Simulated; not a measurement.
# LuS, r2SCAN with spin-orbit coupling: a self-consistent calculation at fixed positions

Program: an electronic-structure code (development build), plane waves with its own PAW datasets. The cell is a known structure type with other elements put in, at an estimated volume. It was generated, and needn't be a real material.

## Input

Lengths are in Å, energies in eV and positions fractional. Keys for the starting density, mixing and convergence are left out.

```yaml
crystal:
  lattice:
    - [0.0, 2.87309, 2.87309]
    - [2.87309, 0.0, 2.87309]
    - [2.87309, 2.87309, 0.0]
  atoms:
    - { symbol: Lu, position: [0.0, 0.0, 0.0] }
    - { symbol: S, position: [0.25, 0.25, 0.25] }
kpoints:
  mp_grid: { grid: [5, 5, 5], shift: [0.0, 0.0, 0.0] }
magnetization:
  noncollinear: true
  spin_orbit: true
scf:
  occupations: { method: fermi_dirac }
hamiltonian:
  pseudopotentials: { kind: paw_fr }
  xc: r2scan
basis:
  ecutwfc: 500
```

## Result

- Free energy: -15627.6556 eV per cell, -7813.8278 eV per atom (its zero depends on the PAW datasets)
- Energy extrapolated to zero smearing: -15627.6319 eV per cell
- Valence electrons: 31
- k-points at the start of the run: 10
- Spin: spinor wavefunctions, with every site's spin moment under 0.01 μB

Electrons near each atom are the smooth valence density's integral over a sphere (radii in Å: Lu 1.40, S 1.32). The spheres may overlap, only waves up to 11 Å⁻¹ are summed, and the values aren't ionic charges.

| Atom | Electrons |
|---|---|
| Lu 1 | 23.10 |
| S 2 | 5.69 |

Long-wave Fourier components of the smooth valence density, as the integral over the cell of the density times exp(-iG·r), in electrons:

| h k l | d, Å | Re | Im |
|---|---|---|---|
| 0 1 0 | 3.318 | 18.2 | -3.10 |
| 1 0 0 | 3.318 | 18.2 | -3.10 |
| 1 1 1 | 3.318 | 18.2 | 3.10 |
| 0 0 1 | 3.318 | 18.2 | -3.10 |
| 0 1 1 | 2.873 | 14.2 | 0.00 |
| 1 0 1 | 2.873 | 14.2 | 0.00 |
| 1 1 0 | 2.873 | 14.2 | 0.00 |
| 1 1 2 | 2.032 | 13.7 | 0.00 |
| 1 -1 0 | 2.032 | 13.7 | 0.00 |
| 0 1 -1 | 2.032 | 13.7 | 0.00 |
| 1 0 -1 | 2.032 | 13.7 | 0.00 |
| 1 2 1 | 2.032 | 13.7 | 0.00 |
| 2 1 1 | 2.032 | 13.7 | 0.00 |
| 1 2 2 | 1.732 | 10.6 | -0.25 |

This state isn't known to be the ground state.
